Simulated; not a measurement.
# Re2Sc2O4, LDA: a self-consistent calculation at fixed positions

Program: an electronic-structure code (development build), plane waves with its own PAW datasets. The cell is a known structure type with other elements put in, at an estimated volume. It was generated, and needn't be a real material.

## Input

Lengths are in Å, energies in eV and positions fractional. Keys for the starting density, mixing and convergence are left out.

```yaml
crystal:
  lattice:
    - [3.270535, 0.0, 0.0]
    - [-1.635268, 2.832368, 0.0]
    - [0.0, 0.0, 11.54598]
  atoms:
    - { symbol: Re, position: [0.3333, 0.6667, 0.25], spin: 2, spin_axis: [1.0, 0.0, 0.0] }
    - { symbol: Re, position: [0.6666, 0.3333, 0.75], spin: 2, spin_axis: [-0.5, 0.86602, 0.0] }
    - { symbol: Sc, position: [0.0, 0.0, 0.0] }
    - { symbol: Sc, position: [0.0, 0.0, 0.5] }
    - { symbol: O, position: [0.3333, 0.6667, 0.08984] }
    - { symbol: O, position: [0.6666, 0.3333, 0.58984] }
    - { symbol: O, position: [0.3333, 0.6667, 0.41016] }
    - { symbol: O, position: [0.6667, 0.3334, 0.91016] }
kpoints:
  mp_grid: { grid: [6, 6, 2], shift: [0.0, 0.0, 0.5] }
magnetization:
  noncollinear: true
  spin_orbit: false
scf:
  occupations: { method: fermi_dirac }
hamiltonian:
  pseudopotentials: { kind: paw }
  xc: lda
basis:
  ecutwfc: 420
```

## Result

- Free energy: -27618.3713 eV per cell, -3452.2964 eV per atom (its zero depends on the PAW datasets)
- Energy extrapolated to zero smearing: -27618.2800 eV per cell
- Valence electrons: 76
- k-points at the start of the run: 36
- Spin: spinor wavefunctions, with every site's spin moment under 0.01 μB

Electrons near each atom are the smooth valence density's integral over a sphere (radii in Å: Re 1.40, Sc 1.40, O 0.95). The spheres may overlap, only waves up to 11 Å⁻¹ are summed, and the values aren't ionic charges.

| Atom | Electrons |
|---|---|
| Re 1 | 13.92 |
| Re 2 | 13.92 |
| Sc 3 | 9.97 |
| Sc 4 | 9.97 |
| O 5 | 5.83 |
| O 6 | 5.83 |
| O 7 | 5.83 |
| O 8 | 5.83 |

Long-wave Fourier components of the smooth valence density, as its integral over the cell times exp(-iG·r), in electrons:

| h k l | d, Å | Re | Im |
|---|---|---|---|
| 0 0 2 | 5.773 | 2.54 | 0.00 |
| 0 0 4 | 2.886 | 17.4 | 0.00 |
| 0 1 0 | 2.832 | -4.08 | 0.00 |
| 1 -1 0 | 2.832 | -4.09 | -0.01 |
| 1 0 0 | 2.832 | -4.08 | 0.00 |
| 0 1 1 | 2.751 | 20.4 | 0.00 |
| 0 1 -1 | 2.751 | -20.4 | 0.00 |
| 1 -1 1 | 2.751 | 20.4 | 0.01 |
| 1 -1 -1 | 2.751 | -20.4 | -0.01 |
| 1 0 1 | 2.751 | -20.4 | 0.00 |
| 1 0 -1 | 2.751 | 20.4 | 0.01 |
| 0 1 2 | 2.543 | 14.0 | 0.00 |
| 0 1 -2 | 2.543 | 14.0 | 0.00 |
| 1 -1 2 | 2.543 | 14.0 | 0.00 |

This state isn't known to be the ground state.
